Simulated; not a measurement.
# Mg2Sb2Sr, a composed functional: a self-consistent calculation at fixed positions

Program: an electronic-structure code (development build), plane waves with its own PAW datasets. The cell is strained, with displaced atoms. It was generated, and needn't be a real material.

## Input

Lengths are in Å, energies in eV and positions fractional. Keys for the starting density, mixing and convergence are left out.

```yaml
crystal:
  lattice:
    - [4.562215, -0.048831, -0.007259]
    - [-2.323397, 3.965098, 0.009749]
    - [-0.012093, 0.011773, 7.630138]
  atoms:
    - { symbol: Mg, position: [0.352943, 0.687477, 0.619238] }
    - { symbol: Mg, position: [0.670603, 0.317104, 0.36481] }
    - { symbol: Sb, position: [0.314491, 0.678161, 0.260135] }
    - { symbol: Sb, position: [0.678831, 0.352243, 0.737192] }
    - { symbol: Sr, position: [0.994395, 0.957345, 0.011222] }
kpoints:
  mp_grid: { grid: [5, 5, 3], shift: [0.5, 0.5, 0.0] }
magnetization:
  spin_polarized: false
scf:
  occupations: { method: fermi_dirac, width: 0.0988 }
  lower_state_search: "off"
hamiltonian:
  pseudopotentials: { kind: paw }
  xc: { exchange: pbe, correlation: pbe }
basis:
  ecutwfc: 420
```

## Result

- Free energy: -20364.0411 eV per cell, -4072.8082 eV per atom (its zero depends on the PAW datasets)
- Energy extrapolated to zero smearing: -20364.0408 eV per cell
- Valence electrons: 60
- k-points at the start of the run: 38
- Spin: not polarised

Electrons near each atom are the smooth valence density's integral over a sphere (radii in Å: Mg 1.40, Sb 1.40, Sr 1.40). The spheres may overlap, only waves up to 11 Å⁻¹ are summed, and the values aren't ionic charges.

| Atom | Electrons |
|---|---|
| Mg 1 | 9.03 |
| Mg 2 | 9.06 |
| Sb 3 | 13.41 |
| Sb 4 | 13.33 |
| Sr 5 | 8.07 |

Long-wave Fourier components of the smooth valence density, as its integral over the cell times exp(-iG·r), in electrons:

| h k l | d, Å | Re | Im |
|---|---|---|---|
| 0 0 1 | 7.630 | -6.34 | -1.23 |
| 1 -1 0 | 3.985 | -15.2 | -2.33 |
| 0 1 0 | 3.940 | -11.7 | 2.80 |
| 1 0 0 | 3.912 | -11.5 | 0.64 |
| 0 0 2 | 3.815 | -15.8 | -1.24 |
| 1 -1 -1 | 3.538 | 4.40 | -4.26 |
| 1 -1 1 | 3.526 | 19.5 | 0.60 |
| 0 1 1 | 3.505 | 17.5 | -0.70 |
| 0 1 -1 | 3.497 | 2.84 | 2.61 |
| 1 0 -1 | 3.482 | 20.9 | 1.23 |
| 1 0 1 | 3.479 | 2.51 | -1.05 |
| 1 -1 -2 | 2.762 | 4.31 | 2.51 |
| 1 -1 2 | 2.750 | 22.5 | -0.09 |
| 0 1 2 | 2.745 | 23.1 | 1.04 |

This state isn't known to be the ground state.
